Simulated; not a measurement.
# Br6Ir2, PBE with spin-orbit coupling: a self-consistent calculation at fixed positions

Program: an electronic-structure code (development build), plane waves with its own PAW datasets. The cell is strained, with displaced atoms. It was generated, and needn't be a real material.

## Input

Lengths are in Å, energies in eV and positions fractional. Keys for the starting density, mixing and convergence are left out.

```yaml
crystal:
  lattice:
    - [6.326572, 0.120774, -0.256042]
    - [3.05804, -5.252796, -0.218531]
    - [2.285329, -0.060038, -6.336889]
  atoms:
    - { symbol: Br, position: [0.421675, 0.647365, 0.237673] }
    - { symbol: Br, position: [0.95449, 0.658269, 0.77108] }
    - { symbol: Br, position: [0.574501, 0.354444, 0.763425] }
    - { symbol: Br, position: [0.060851, 0.341714, 0.248113] }
    - { symbol: Ir, position: [0.165478, 0.684266, 0.015735] }
    - { symbol: Ir, position: [0.841711, 0.304265, 0.002235] }
    - { symbol: Br, position: [0.230886, 0.017269, 0.776382] }
    - { symbol: Br, position: [0.748409, 0.995347, 0.235947] }
kpoints:
  mp_grid: { grid: [4, 4, 3], shift: [0.5, 0.5, 0.5] }
magnetization:
  noncollinear: true
  spin_orbit: true
scf:
  occupations: { method: fermi_dirac }
hamiltonian:
  pseudopotentials: { kind: paw_fr }
  xc: pbe
basis:
  ecutwfc: 420
```

## Result

- Free energy: -40636.9791 eV per cell, -5079.6224 eV per atom (its zero depends on the PAW datasets)
- Energy extrapolated to zero smearing: -40636.9760 eV per cell
- Valence electrons: 76
- k-points at the start of the run: 24
- Spin: spinor wavefunctions, with every site's spin moment under 0.01 μB

Electrons near each atom are the smooth valence density's integral over a sphere (radii in Å: Br 1.40, Ir 1.40). The spheres may overlap, only waves up to 11 Å⁻¹ are summed, and the values aren't ionic charges.

| Atom | Electrons |
|---|---|
| Br 1 | 6.11 |
| Br 2 | 6.09 |
| Br 3 | 6.05 |
| Br 4 | 6.08 |
| Ir 5 | 15.98 |
| Ir 6 | 15.99 |
| Br 7 | 6.30 |
| Br 8 | 6.27 |

Long-wave Fourier components of the smooth valence density, as the integral over the cell of the density times exp(-iG·r), in electrons:

| h k l | d, Å | Re | Im |
|---|---|---|---|
| 0 0 1 | 6.236 | 32.7 | -1.77 |
| 0 1 0 | 5.308 | -11.9 | -0.73 |
| 1 0 0 | 5.239 | 15.8 | -0.88 |
| 1 1 0 | 5.027 | 17.4 | 0.67 |
| 1 0 1 | 4.849 | 15.2 | -0.55 |
| 1 1 1 | 4.793 | 16.6 | -0.18 |
| 0 1 1 | 4.114 | -7.54 | 0.43 |
| 0 1 -1 | 3.974 | -9.73 | -0.50 |
| 1 0 -1 | 3.497 | 11.2 | -0.22 |
| 1 1 -1 | 3.390 | 12.7 | 0.50 |
| 1 1 2 | 3.179 | 13.7 | -2.17 |
| 1 0 2 | 3.161 | 9.46 | -0.23 |
| 2 1 1 | 3.149 | 16.9 | -0.98 |
| 0 0 2 | 3.118 | 2.73 | -1.10 |

This state isn't known to be the ground state.
